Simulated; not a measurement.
# B2Cl6, PBE: a self-consistent calculation at fixed positions

Program: an electronic-structure code (development build), plane waves with its own PAW datasets. The cell is a known structure type with other elements put in, at an estimated volume. It was generated, and needn't be a real material.

## Input

Lengths are in Å, energies in eV and positions fractional. Keys for the starting density, mixing and convergence are left out.

```yaml
crystal:
  lattice:
    - [6.170545, 0.0, 0.0]
    - [-3.085273, 5.343849, 0.0]
    - [0.0, 0.0, 6.569927]
  atoms:
    - { symbol: B, position: [0.3333, 0.6667, 0.25] }
    - { symbol: B, position: [0.6666, 0.3333, 0.75] }
    - { symbol: Cl, position: [0.04715, 0.36314, 0.25] }
    - { symbol: Cl, position: [0.68401, 0.04715, 0.75] }
    - { symbol: Cl, position: [0.63686, 0.68401, 0.25] }
    - { symbol: Cl, position: [0.95285, 0.63686, 0.75] }
    - { symbol: Cl, position: [0.31599, 0.95285, 0.25] }
    - { symbol: Cl, position: [0.36314, 0.31599, 0.75] }
kpoints:
  mp_grid: { grid: [4, 4, 3], shift: [0.0, 0.0, 0.0] }
magnetization:
  spin_polarized: false
scf:
  occupations: { method: gaussian, width: 0.2005 }
  lower_state_search: "off"
hamiltonian:
  pseudopotentials: { kind: paw }
  xc: pbe
basis:
  ecutwfc: 420
```

## Result

- Free energy: -6796.0137 eV per cell, -849.5017 eV per atom (its zero depends on the PAW datasets)
- Energy extrapolated to zero smearing: -6796.0137 eV per cell
- Valence electrons: 48
- k-points at the start of the run: 20
- Spin: not polarised

Electrons near each atom are the smooth valence density's integral over a sphere (radii in Å: B 1.15, Cl 1.28). The spheres may overlap, only waves up to 11 Å⁻¹ are summed, and the values aren't ionic charges.

| Atom | Electrons |
|---|---|
| B 1 | 3.09 |
| B 2 | 3.09 |
| Cl 3 | 6.27 |
| Cl 4 | 6.27 |
| Cl 5 | 6.27 |
| Cl 6 | 6.27 |
| Cl 7 | 6.27 |
| Cl 8 | 6.27 |

Long-wave Fourier components of the smooth valence density, as its integral over the cell times exp(-iG·r), in electrons:

| h k l | d, Å | Re | Im |
|---|---|---|---|
| 1 -1 0 | 5.344 | -3.25 | 0.00 |
| 0 1 0 | 5.344 | -3.24 | 0.00 |
| 1 0 0 | 5.344 | -3.25 | 0.00 |
| 1 -1 1 | 4.146 | 7.43 | 0.00 |
| 1 -1 -1 | 4.146 | -7.43 | 0.00 |
| 0 1 1 | 4.146 | 7.43 | 0.00 |
| 0 1 -1 | 4.146 | -7.43 | 0.00 |
| 1 0 1 | 4.146 | -7.43 | 0.00 |
| 1 0 -1 | 4.146 | 7.43 | 0.00 |
| 0 0 2 | 3.285 | -26.1 | 0.00 |
| 1 -2 0 | 3.085 | -7.68 | 0.00 |
| 2 -1 0 | 3.085 | -7.68 | 0.00 |
| 1 1 0 | 3.085 | -7.68 | 0.00 |
| 1 -1 2 | 2.799 | 1.83 | 0.00 |

This state isn't known to be the ground state.
